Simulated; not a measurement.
# In3Ce3Au3, r2SCAN: a self-consistent calculation at fixed positions

Program: an electronic-structure code (development build), plane waves with its own PAW datasets. The cell is a crystal's, with a point defect. It was generated, and needn't be a real material.

## Input

Lengths are in Å, energies in eV and positions fractional. Keys for the starting density, mixing and convergence are left out.

```yaml
crystal:
  lattice:
    - [3.832417, 7.039567, -0.091502]
    - [-3.640068, 6.928514, 0.02803]
    - [-0.066086, -0.02026, 4.445994]
  atoms:
    - { symbol: In, position: [0.591647, 0.407643, 0.514169] }
    - { symbol: Ce, position: [0.411286, 0.003677, 0.485496] }
    - { symbol: Ce, position: [0.991716, 0.575743, 0.50833] }
    - { symbol: Au, position: [0.995288, 0.003229, 0.516373] }
    - { symbol: Au, position: [0.339362, 0.335302, 0.005362] }
    - { symbol: Au, position: [0.676034, 0.648977, 0.022081] }
    - { symbol: In, position: [0.254495, 0.749392, 0.015923] }
    - { symbol: Ce, position: [0.745442, 0.008789, 0.989261] }
    - { symbol: In, position: [0.996766, 0.245997, 0.014722] }
kpoints:
  mp_grid: { grid: [3, 3, 4], shift: [0.0, 0.0, 0.5] }
magnetization:
  spin_polarized: false
scf:
  occupations: { method: fermi_dirac }
  lower_state_search: standard
hamiltonian:
  pseudopotentials: { kind: paw }
  xc: r2scan
basis:
  ecutwfc: 500
```

## Result

- Free energy: -76099.5140 eV per cell, -8455.5016 eV per atom (its zero depends on the PAW datasets)
- Energy extrapolated to zero smearing: -76099.1784 eV per cell
- Valence electrons: 132
- k-points at the start of the run: 18
- Spin: not polarised

Electrons near each atom are the smooth valence density's integral over a sphere (radii in Å: In 1.40, Ce 1.40, Au 1.40). The spheres may overlap, only waves up to 11 Å⁻¹ are summed, and the values aren't ionic charges.

| Atom | Electrons |
|---|---|
| In 1 | 11.34 |
| Ce 2 | 9.25 |
| Ce 3 | 9.25 |
| Au 4 | 17.95 |
| Au 5 | 17.93 |
| Au 6 | 17.91 |
| In 7 | 11.43 |
| Ce 8 | 9.40 |
| In 9 | 11.51 |

Long-wave Fourier components of the smooth valence density, as the integral over the cell of the density times exp(-iG·r), in electrons:

| h k l | d, Å | Re | Im |
|---|---|---|---|
| 1 1 0 | 6.982 | 8.11 | -2.78 |
| 1 0 0 | 6.664 | 2.99 | 1.42 |
| 0 1 0 | 6.509 | -0.45 | -3.86 |
| 0 0 1 | 4.444 | 17.6 | -1.87 |
| 2 1 0 | 4.001 | 25.5 | -6.11 |
| 1 2 0 | 3.901 | 24.6 | 3.03 |
| 1 1 -1 | 3.764 | -11.8 | -5.06 |
| 1 0 -1 | 3.752 | -11.5 | -6.25 |
| 1 1 1 | 3.735 | -17.9 | 0.13 |
| 1 -1 0 | 3.734 | 25.0 | -1.27 |
| 0 1 1 | 3.710 | -14.2 | 2.97 |
| 1 0 1 | 3.645 | -12.8 | -2.66 |
| 0 1 -1 | 3.632 | -17.1 | -0.34 |
| 2 2 0 | 3.491 | 7.08 | 0.22 |

This state isn't known to be the ground state. Spin polarisation was switched off, and a magnetic state may lie much lower.
